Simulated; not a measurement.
# F6PtMn, PBE +U: a self-consistent calculation at fixed positions

Program: an electronic-structure code (development build), plane waves with its own PAW datasets. The cell is strained, with displaced atoms. It was generated, and needn't be a real material.

## Input

Lengths are in Å, energies in eV and positions fractional. Keys for the starting density, mixing and convergence are left out.

```yaml
crystal:
  lattice:
    - [5.096777, -0.043424, 0.023673]
    - [-2.585995, 4.426723, -0.011248]
    - [0.047131, -2.936037, 4.809785]
  atoms:
    - { symbol: F, position: [0.259935, 0.892887, 0.728325] }
    - { symbol: F, position: [0.873867, 0.101855, 0.767794] }
    - { symbol: F, position: [0.608493, 0.438463, 0.754082] }
    - { symbol: F, position: [0.761794, 0.089842, 0.23169] }
    - { symbol: F, position: [0.158641, 0.904485, 0.245897] }
    - { symbol: F, position: [0.305982, 0.4987, 0.268561] }
    - { symbol: Pt, position: [0.96965, 0.964929, 0.956237] }
    - { symbol: Mn, position: [0.489177, 0.988017, 0.50957] }
kpoints:
  mp_grid: { grid: [4, 5, 4], shift: [0.5, 0.0, 0.5] }
magnetization:
  spin_polarized: true
scf:
  occupations: { method: fermi_dirac }
hamiltonian:
  pseudopotentials: { kind: paw }
  xc: pbe
  hubbard:
    projectors: all-electron-ortho-atomic
    sites: [{ species: Mn, l: d, u: 5.97, j: 0.58 }]
basis:
  ecutwfc: 420
```

## Result

- Free energy: -21265.3596 eV per cell, -2658.1699 eV per atom (its zero depends on the PAW datasets)
- Energy extrapolated to zero smearing: -21265.3476 eV per cell
- Valence electrons: 75
- k-points at the start of the run: 40
- Spin: collinear
- Total spin moment of the cell: about 5.0 μB

Electrons near each atom are the smooth valence density's integral over a sphere (radii in Å: F 0.96, Pt 1.40, Mn 1.40). The spheres may overlap, only waves up to 11 Å⁻¹ are summed, and the values aren't ionic charges. The spin moments are the program's own, from other spheres that don't overlap.

| Atom | Electrons | Spin moment, μB |
|---|---|---|
| F 1 | 6.82 | 0.03 |
| F 2 | 6.94 | 0.02 |
| F 3 | 6.76 | 0.04 |
| F 4 | 6.74 | 0.02 |
| F 5 | 6.71 | 0.02 |
| F 6 | 6.72 | 0.02 |
| Pt 7 | 17.69 | 0.20 |
| Mn 8 | 15.36 | 3.54 |

Eigenvalues of the Hubbard occupation matrices (spin up; spin down):

- Mn 8 3d: 0.77 0.96 0.99 1.00 1.00; 0.04 0.04 0.05 0.09 0.13

Long-wave Fourier components of the smooth valence density, as its integral over the cell times exp(-iG·r), in electrons:

| h k l | d, Å | Re | Im |
|---|---|---|---|
| 0 0 1 | 4.810 | 1.42 | 4.42 |
| 1 -1 0 | 4.238 | 0.21 | 0.81 |
| 0 1 -1 | 4.212 | 0.36 | -3.40 |
| 1 0 0 | 4.200 | 2.04 | -1.11 |
| 1 -1 1 | 3.797 | 32.3 | 3.79 |
| 0 1 0 | 3.760 | 31.5 | 1.66 |
| 1 0 -1 | 3.730 | 31.2 | 5.53 |
| 1 0 1 | 2.796 | 13.4 | 4.66 |
| 0 1 -2 | 2.790 | 11.1 | 3.22 |
| 1 -1 -1 | 2.790 | 11.8 | -2.17 |
| 1 -2 1 | 2.563 | 3.71 | 1.47 |
| 2 -1 0 | 2.548 | 7.58 | 6.55 |
| 1 1 -1 | 2.526 | 7.18 | 0.30 |
| 1 -1 2 | 2.429 | -2.75 | 6.78 |

This state isn't known to be the ground state.
